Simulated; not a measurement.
# Y2O4Cu2, a composed functional +U: a self-consistent calculation at fixed positions

Program: an electronic-structure code (development build), plane waves with its own PAW datasets. The cell is a slab in vacuum. It was generated, and needn't be a real material.

## Input

Lengths are in Å, energies in eV and positions fractional. Keys for the starting density, mixing and convergence are left out.

```yaml
crystal:
  lattice:
    - [3.473994, 0.0, 0.0]
    - [1.654171, 3.015008, 0.0]
    - [0.0, 0.0, 26.64188873]
  atoms:
    - { symbol: "Y", position: [0.878658, 0.038166, 0.57191382] }
    - { symbol: "Y", position: [0.912262, 0.027254, 0.35667065] }
    - { symbol: O, position: [0.221938, 0.316621, 0.60957182] }
    - { symbol: O, position: [0.586145, 0.692242, 0.40116508] }
    - { symbol: O, position: [0.336509, 0.34307, 0.31904645] }
    - { symbol: O, position: [0.535648, 0.693005, 0.53030596] }
    - { symbol: Cu, position: [0.156729, 0.350419, 0.68095355] }
    - { symbol: Cu, position: [0.591854, 0.628821, 0.46982317] }
kpoints:
  mp_grid: { grid: [6, 6, 1], shift: [0.5, 0.0, 0.0] }
magnetization:
  spin_polarized: false
scf:
  occupations: { method: fermi_dirac, width: 0.0136 }
  lower_state_search: "off"
hamiltonian:
  pseudopotentials: { kind: paw }
  xc: { exchange: r2scan, correlation: pbe }
  hubbard:
    projectors: all-electron-ortho-atomic
    sites: [{ species: Cu, l: d, u_eff: 3.29 }]
efield:
  axis: 3
  dipole_correction: true
basis:
  ecutwfc: 500
```

## Result

- Free energy: -23259.3320 eV per cell, -2907.4165 eV per atom (its zero depends on the PAW datasets)
- Energy extrapolated to zero smearing: -23259.3280 eV per cell
- Valence electrons: 84
- k-points at the start of the run: 18
- Spin: not polarised

Electrons near each atom are the smooth valence density's integral over a sphere (radii in Å: Y 1.40, O 0.95, Cu 1.40). The spheres may overlap, only waves up to 11 Å⁻¹ are summed, and the values aren't ionic charges.

| Atom | Electrons |
|---|---|
| Y 1 | 9.08 |
| Y 2 | 9.10 |
| O 3 | 5.80 |
| O 4 | 5.74 |
| O 5 | 5.69 |
| O 6 | 5.94 |
| Cu 7 | 18.24 |
| Cu 8 | 19.61 |

Eigenvalues of the Hubbard occupation matrices (for one spin):

- Cu 7 3d: 0.96 0.99 1.00 1.00 1.00
- Cu 8 3d: 0.83 0.98 0.99 1.00 1.00

Long-wave Fourier components of the smooth valence density, as its integral over the cell times exp(-iG·r), in electrons:

| h k l | d, Å | Re | Im |
|---|---|---|---|
| 0 0 1 | 26.642 | -60.9 | 5.82 |
| 0 0 2 | 13.321 | 14.1 | -3.24 |
| 0 0 3 | 8.881 | 14.2 | -5.02 |
| 0 0 4 | 6.660 | -6.87 | 8.70 |
| 0 0 5 | 5.328 | -14.2 | -3.49 |
| 0 0 6 | 4.440 | 18.6 | -2.89 |
| 0 0 7 | 3.806 | -1.58 | -0.22 |
| 0 0 8 | 3.330 | -14.9 | 13.1 |
| 1 0 0 | 3.046 | -5.83 | -2.90 |
| 1 0 1 | 3.026 | 23.9 | 6.46 |
| 1 0 -1 | 3.026 | -3.25 | -17.4 |
| 0 1 0 | 3.015 | -16.0 | -2.87 |
| 0 1 1 | 2.996 | 24.4 | -12.5 |
| 0 1 -1 | 2.996 | -2.30 | -0.54 |

This state isn't known to be the ground state.
